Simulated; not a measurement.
# H4O4Mo4Br4, r2SCAN: a self-consistent calculation at fixed positions

Program: an electronic-structure code (development build), plane waves with its own PAW datasets. The cell is a known structure type with other elements put in, then strained and with its atoms displaced. It was generated, and needn't be a real material.

## Input

Lengths are in Å, energies in eV and positions fractional. Keys for the starting density, mixing and convergence are left out.

```yaml
crystal:
  lattice:
    - [6.715873, -0.042921, -0.03504]
    - [-0.023742, 3.73747, 0.039721]
    - [-0.047511, 0.097367, 9.219795]
  atoms:
    - { symbol: H, position: [0.298099, 0.257227, 0.381258] }
    - { symbol: H, position: [0.198305, 0.748537, 0.880517] }
    - { symbol: H, position: [0.799653, 0.256541, 0.110349] }
    - { symbol: H, position: [0.701131, 0.761039, 0.611361] }
    - { symbol: O, position: [0.374117, 0.238745, 0.463814] }
    - { symbol: O, position: [0.121436, 0.761998, 0.96344] }
    - { symbol: O, position: [0.875055, 0.251064, 0.035387] }
    - { symbol: O, position: [0.629449, 0.758587, 0.535795] }
    - { symbol: Mo, position: [0.196122, 0.261018, 0.081658] }
    - { symbol: Mo, position: [0.299837, 0.75447, 0.587963] }
    - { symbol: Mo, position: [0.682955, 0.270534, 0.418614] }
    - { symbol: Mo, position: [0.801611, 0.75599, 0.920427] }
    - { symbol: Br, position: [0.052622, 0.767166, 0.323367] }
    - { symbol: Br, position: [0.44853, 0.245465, 0.819944] }
    - { symbol: Br, position: [0.55058, 0.749751, 0.179492] }
    - { symbol: Br, position: [0.94729, 0.255926, 0.68095] }
kpoints:
  mp_grid: { grid: [3, 5, 2], shift: [0.5, 0.0, 0.5] }
magnetization:
  spin_polarized: false
scf:
  occupations: { method: gaussian, width: 0.1539 }
  lower_state_search: "off"
hamiltonian:
  pseudopotentials: { kind: paw }
  xc: r2scan
basis:
  ecutwfc: 500
```

## Result

- Free energy: -33370.9798 eV per cell, -2085.6862 eV per atom (its zero depends on the PAW datasets)
- Energy extrapolated to zero smearing: -33370.9481 eV per cell
- Valence electrons: 112
- k-points at the start of the run: 15
- Spin: not polarised

Electrons near each atom are the smooth valence density's integral over a sphere (radii in Å: H 0.66, O 0.95, Mo 1.40, Br 1.40). The spheres may overlap, only waves up to 11 Å⁻¹ are summed, and the values aren't ionic charges.

| Atom | Electrons |
|---|---|
| H 1 | 1.21 |
| H 2 | 1.16 |
| H 3 | 1.39 |
| H 4 | 1.45 |
| O 5 | 5.94 |
| O 6 | 5.92 |
| O 7 | 6.00 |
| O 8 | 6.01 |
| Mo 9 | 12.33 |
| Mo 10 | 12.29 |
| Mo 11 | 12.40 |
| Mo 12 | 12.36 |
| Br 13 | 6.09 |
| Br 14 | 6.10 |
| Br 15 | 6.10 |
| Br 16 | 6.09 |

Long-wave Fourier components of the smooth valence density, as its integral over the cell times exp(-iG·r), in electrons:

| h k l | d, Å | Re | Im |
|---|---|---|---|
| 0 0 1 | 9.218 | 0.25 | 0.43 |
| 1 0 0 | 6.715 | -0.58 | -0.27 |
| 1 0 -1 | 5.454 | 20.5 | -0.14 |
| 1 0 1 | 5.402 | 20.9 | 0.79 |
| 0 0 2 | 4.609 | 28.9 | -0.32 |
| 1 0 -2 | 3.818 | 17.8 | 1.58 |
| 1 0 2 | 3.782 | -17.3 | 0.31 |
| 0 1 0 | 3.737 | 0.10 | 0.07 |
| 0 1 1 | 3.489 | -10.1 | 0.95 |
| 0 1 -1 | 3.438 | 10.5 | -0.85 |
| 2 0 0 | 3.358 | -17.1 | -1.54 |
| 1 -1 0 | 3.283 | 0.64 | -1.67 |
| 1 1 0 | 3.248 | -0.18 | -0.02 |
| 2 0 -1 | 3.165 | 11.7 | 2.00 |

This state isn't known to be the ground state.
